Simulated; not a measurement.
# LuZn, a composed functional: a self-consistent calculation at fixed positions

Program: an electronic-structure code (development build), plane waves with its own PAW datasets. The cell matches entry 1523860 of the Crystallography Open Database, at 1.014 times its volume per atom.

## Input

Lengths are in Å, energies in eV and positions fractional. Keys for the starting density, mixing and convergence are left out.

```yaml
crystal:
  lattice:
    - [3.507579, 0.0, 0.0]
    - [0.0, 3.507579, 0.0]
    - [0.0, 0.0, 3.507579]
  atoms:
    - { symbol: Lu, position: [0.0, 0.0, 0.0] }
    - { symbol: Zn, position: [0.5, 0.5, 0.5] }
kpoints:
  mp_grid: { grid: [5, 5, 5], shift: [0.0, 0.0, 0.0] }
magnetization:
  spin_polarized: false
scf:
  occupations: { method: fermi_dirac }
  lower_state_search: "off"
hamiltonian:
  pseudopotentials: { kind: paw }
  xc: { exchange: slater, correlation: lda }
basis:
  ecutwfc: 420
```

## Result

- Free energy: -17739.8194 eV per cell, -8869.9097 eV per atom (its zero depends on the PAW datasets)
- Energy extrapolated to zero smearing: -17739.7870 eV per cell
- Valence electrons: 37
- k-points at the start of the run: 10
- Spin: not polarised

Electrons near each atom are the smooth valence density's integral over a sphere (radii in Å: Lu 1.40, Zn 1.40). The spheres may overlap, only waves up to 11 Å⁻¹ are summed, and the values aren't ionic charges.

| Atom | Electrons |
|---|---|
| Lu 1 | 22.80 |
| Zn 2 | 11.24 |

Long-wave Fourier components of the smooth valence density, as its integral over the cell times exp(-iG·r), in electrons:

| h k l | d, Å | Re | Im |
|---|---|---|---|
| 0 0 1 | 3.508 | 9.45 | 0.00 |
| 0 1 0 | 3.508 | 9.45 | 0.00 |
| 1 0 0 | 3.508 | 9.45 | 0.00 |
| 0 1 1 | 2.480 | 22.6 | 0.00 |
| 0 1 -1 | 2.480 | 22.6 | 0.00 |
| 1 0 1 | 2.480 | 22.6 | 0.00 |
| 1 0 -1 | 2.480 | 22.6 | 0.00 |
| 1 1 0 | 2.480 | 22.6 | 0.00 |
| 1 -1 0 | 2.480 | 22.6 | 0.00 |
| 1 1 1 | 2.025 | 6.41 | 0.00 |
| 1 1 -1 | 2.025 | 6.41 | 0.00 |
| 1 -1 1 | 2.025 | 6.41 | 0.00 |
| 1 -1 -1 | 2.025 | 6.41 | 0.00 |
| 0 0 2 | 1.754 | 16.5 | 0.00 |

This state isn't known to be the ground state.
